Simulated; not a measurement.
# Ga4Ir8, a composed functional: a self-consistent calculation at fixed positions

Program: an electronic-structure code (development build), plane waves with its own PAW datasets. The cell is a known structure type with other elements put in, at an estimated volume. It was generated, and needn't be a real material.

## Input

Lengths are in Å, energies in eV and positions fractional. Keys for the starting density, mixing and convergence are left out.

```yaml
crystal:
  lattice:
    - [0.0, 4.9543786, 0.0]
    - [6.17811907, -2.4771893, 0.0]
    - [1.39010528, 0.0, -5.33669413]
  atoms:
    - { symbol: Ga, position: [0.5, 0.5, 0.0] }
    - { symbol: Ga, position: [0.0, 0.5, 0.5] }
    - { symbol: Ga, position: [0.2851, 0.0, 0.75] }
    - { symbol: Ga, position: [0.7149, 0.0, 0.25] }
    - { symbol: Ir, position: [0.2435, 0.3836, 0.3254] }
    - { symbol: Ir, position: [0.8599, 0.6164, 0.1746] }
    - { symbol: Ir, position: [0.7565, 0.6164, 0.6746] }
    - { symbol: Ir, position: [0.1401, 0.3836, 0.8254] }
    - { symbol: Ir, position: [0.5061, 0.1878, 0.0351] }
    - { symbol: Ir, position: [0.3183, 0.8122, 0.4649] }
    - { symbol: Ir, position: [0.4939, 0.8122, 0.9649] }
    - { symbol: Ir, position: [0.6817, 0.1878, 0.5351] }
kpoints:
  mp_grid: { grid: [4, 3, 4], shift: [0.5, 0.0, 0.0] }
magnetization:
  spin_polarized: false
scf:
  occupations: { method: methfessel_paxton, width: 0.0744 }
  lower_state_search: "off"
hamiltonian:
  pseudopotentials: { kind: paw }
  xc: { exchange: { rpw86: 0.66, b88: 0.34 }, correlation: lda }
basis:
  ecutwfc: 420
```

## Result

- Free energy: -112035.8227 eV per cell, -9336.3186 eV per atom (its zero depends on the PAW datasets)
- Energy extrapolated to zero smearing: -112035.8228 eV per cell
- Valence electrons: 188
- k-points at the start of the run: 24
- Spin: not polarised

Electrons near each atom are the smooth valence density's integral over a sphere (radii in Å: Ga 1.40, Ir 1.40). The spheres may overlap, only waves up to 11 Å⁻¹ are summed, and the values aren't ionic charges.

| Atom | Electrons |
|---|---|
| Ga 1 | 17.18 |
| Ga 2 | 17.18 |
| Ga 3 | 13.95 |
| Ga 4 | 13.95 |
| Ir 5 | 16.82 |
| Ir 6 | 16.82 |
| Ir 7 | 16.82 |
| Ir 8 | 16.82 |
| Ir 9 | 16.88 |
| Ir 10 | 16.88 |
| Ir 11 | 16.88 |
| Ir 12 | 16.88 |

Long-wave Fourier components of the smooth valence density, as its integral over the cell times exp(-iG·r), in electrons:

| h k l | d, Å | Re | Im |
|---|---|---|---|
| 0 1 0 | 5.979 | -21.5 | 0.00 |
| 1 0 0 | 4.577 | -24.5 | 0.00 |
| 1 -1 0 | 4.577 | -24.5 | 0.00 |
| 1 0 1 | 3.653 | -16.8 | 0.00 |
| 1 -1 -1 | 3.653 | 16.8 | 0.00 |
| 1 0 -1 | 3.320 | -35.8 | 0.00 |
| 1 -1 1 | 3.320 | 35.9 | 0.00 |
| 1 1 0 | 3.106 | -32.1 | 0.00 |
| 1 -2 0 | 3.106 | -32.1 | 0.00 |
| 0 2 0 | 2.989 | 12.5 | 0.00 |
| 1 1 1 | 2.948 | 24.0 | 0.00 |
| 1 -2 -1 | 2.948 | -24.0 | 0.00 |
| 0 1 2 | 2.704 | -0.99 | 0.00 |
| 0 0 2 | 2.668 | 11.4 | 0.00 |

This state isn't known to be the ground state.
